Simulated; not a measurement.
# CoPt2Cr, a composed functional: a self-consistent calculation at fixed positions

Program: an electronic-structure code (development build), plane waves with its own PAW datasets. The cell matches entry 1525473 of the Crystallography Open Database, at 0.991 times its volume per atom.

## Input

Lengths are in Å, energies in eV and positions fractional. Keys for the starting density, mixing and convergence are left out.

```yaml
crystal:
  lattice:
    - [3.807634, 0.0, 0.0]
    - [0.0, 3.807634, 0.0]
    - [0.0, 0.0, 3.734851]
  atoms:
    - { symbol: Co, position: [0.5, 0.5, 0.0], spin: 3.0 }
    - { symbol: Pt, position: [0.0, 0.5, 0.5], spin: 0.0 }
    - { symbol: Pt, position: [0.5, 0.0, 0.5], spin: 0.0 }
    - { symbol: Cr, position: [0.0, 0.0, 0.0], spin: -3.0 }
kpoints:
  mp_grid: { grid: [5, 5, 5], shift: [0, 0, 0] }
magnetization:
  spin_polarized: true
scf:
  occupations: { method: fermi_dirac }
hamiltonian:
  pseudopotentials: { kind: paw }
  xc: { preset: r2scan0, exx: 0.348 }
basis:
  ecutwfc: 500
```

## Result

- Free energy: -33574.4631 eV per cell, -8393.6158 eV per atom (its zero depends on the PAW datasets)
- Energy extrapolated to zero smearing: -33574.4596 eV per cell
- Valence electrons: 67
- k-points at the start of the run: 18
- Spin: collinear
- Total spin moment of the cell: about -1.5 μB

Electrons near each atom are the smooth valence density's integral over a sphere (radii in Å: Co 1.39, Pt 1.40, Cr 1.40). The spheres may overlap, only waves up to 11 Å⁻¹ are summed, and the values aren't ionic charges. The spin moments are the program's own, from other spheres that don't overlap.

| Atom | Electrons | Spin moment, μB |
|---|---|---|
| Co 1 | 16.57 | 2.52 |
| Pt 2 | 17.40 | 0.07 |
| Pt 3 | 17.40 | 0.07 |
| Cr 4 | 13.54 | -3.63 |

Long-wave Fourier components of the smooth valence density, as its integral over the cell times exp(-iG·r), in electrons:

| h k l | d, Å | Re | Im |
|---|---|---|---|
| 0 1 0 | 3.808 | -3.12 | 0.00 |
| 1 0 0 | 3.808 | -3.12 | 0.00 |
| 0 0 1 | 3.735 | -1.49 | 0.00 |
| 1 1 0 | 2.692 | 0.98 | 0.00 |
| 1 -1 0 | 2.692 | 1.01 | 0.00 |
| 0 1 1 | 2.666 | -3.05 | 0.00 |
| 0 1 -1 | 2.666 | -3.05 | 0.00 |
| 1 0 1 | 2.666 | -3.05 | 0.00 |
| 1 0 -1 | 2.666 | -3.05 | 0.00 |
| 1 1 1 | 2.184 | 32.2 | 0.00 |
| 1 1 -1 | 2.184 | 32.2 | 0.00 |
| 1 -1 1 | 2.184 | 32.2 | 0.00 |
| 1 -1 -1 | 2.184 | 32.2 | 0.00 |
| 0 2 0 | 1.904 | 27.1 | 0.00 |

This state isn't known to be the ground state.
